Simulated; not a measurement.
# Ga4Tl2, r2SCAN: a self-consistent calculation at fixed positions

Program: an electronic-structure code (development build), plane waves with its own PAW datasets. The cell is a known structure type with other elements put in, at an estimated volume. It was generated, and needn't be a real material.

## Input

Lengths are in Å, energies in eV and positions fractional. Keys for the starting density, mixing and convergence are left out.

```yaml
crystal:
  lattice:
    - [0.0, 4.344686, 0.0]
    - [7.013067, -2.172343, 0.0]
    - [0.0, 0.0, -4.485012]
  atoms:
    - { symbol: Ga, position: [0.0, 0.0, 0.0] }
    - { symbol: Ga, position: [0.176, 0.352, 0.5] }
    - { symbol: Ga, position: [0.824, 0.648, 0.5] }
    - { symbol: Ga, position: [0.5, 0.0, 0.5] }
    - { symbol: Tl, position: [0.351, 0.702, 0.0] }
    - { symbol: Tl, position: [0.649, 0.298, 0.0] }
kpoints:
  mp_grid: { grid: [4, 3, 4], shift: [0.5, 0.5, 0.5] }
magnetization:
  spin_polarized: false
scf:
  occupations: { method: fermi_dirac }
  lower_state_search: "off"
hamiltonian:
  pseudopotentials: { kind: paw }
  xc: r2scan
basis:
  ecutwfc: 500
```

## Result

- Free energy: -38076.7356 eV per cell, -6346.1226 eV per atom (its zero depends on the PAW datasets)
- Energy extrapolated to zero smearing: -38076.6834 eV per cell
- Valence electrons: 78
- k-points at the start of the run: 12
- Spin: not polarised

Electrons near each atom are the smooth valence density's integral over a sphere (radii in Å: Ga 1.40, Tl 1.40). The spheres may overlap, only waves up to 11 Å⁻¹ are summed, and the values aren't ionic charges.

| Atom | Electrons |
|---|---|
| Ga 1 | 11.80 |
| Ga 2 | 11.73 |
| Ga 3 | 11.73 |
| Ga 4 | 11.75 |
| Tl 5 | 11.36 |
| Tl 6 | 11.36 |

Long-wave Fourier components of the smooth valence density, as its integral over the cell times exp(-iG·r), in electrons:

| h k l | d, Å | Re | Im |
|---|---|---|---|
| 0 1 0 | 7.013 | 2.87 | 0.00 |
| 0 0 1 | 4.485 | -2.49 | 0.00 |
| 1 0 0 | 4.150 | -1.40 | 0.00 |
| 1 -1 0 | 4.150 | -1.40 | 0.00 |
| 0 1 1 | 3.778 | 7.03 | 0.00 |
| 0 1 -1 | 3.778 | 7.03 | 0.00 |
| 0 2 0 | 3.506 | 0.80 | 0.00 |
| 1 1 0 | 3.183 | -4.47 | 0.00 |
| 1 -2 0 | 3.183 | -4.47 | 0.00 |
| 1 0 1 | 3.046 | 1.73 | 0.00 |
| 1 0 -1 | 3.046 | 1.73 | 0.00 |
| 1 -1 1 | 3.046 | 1.74 | 0.00 |
| 1 -1 -1 | 3.046 | 1.74 | 0.00 |
| 0 2 1 | 2.763 | -5.44 | 0.00 |

This state isn't known to be the ground state.
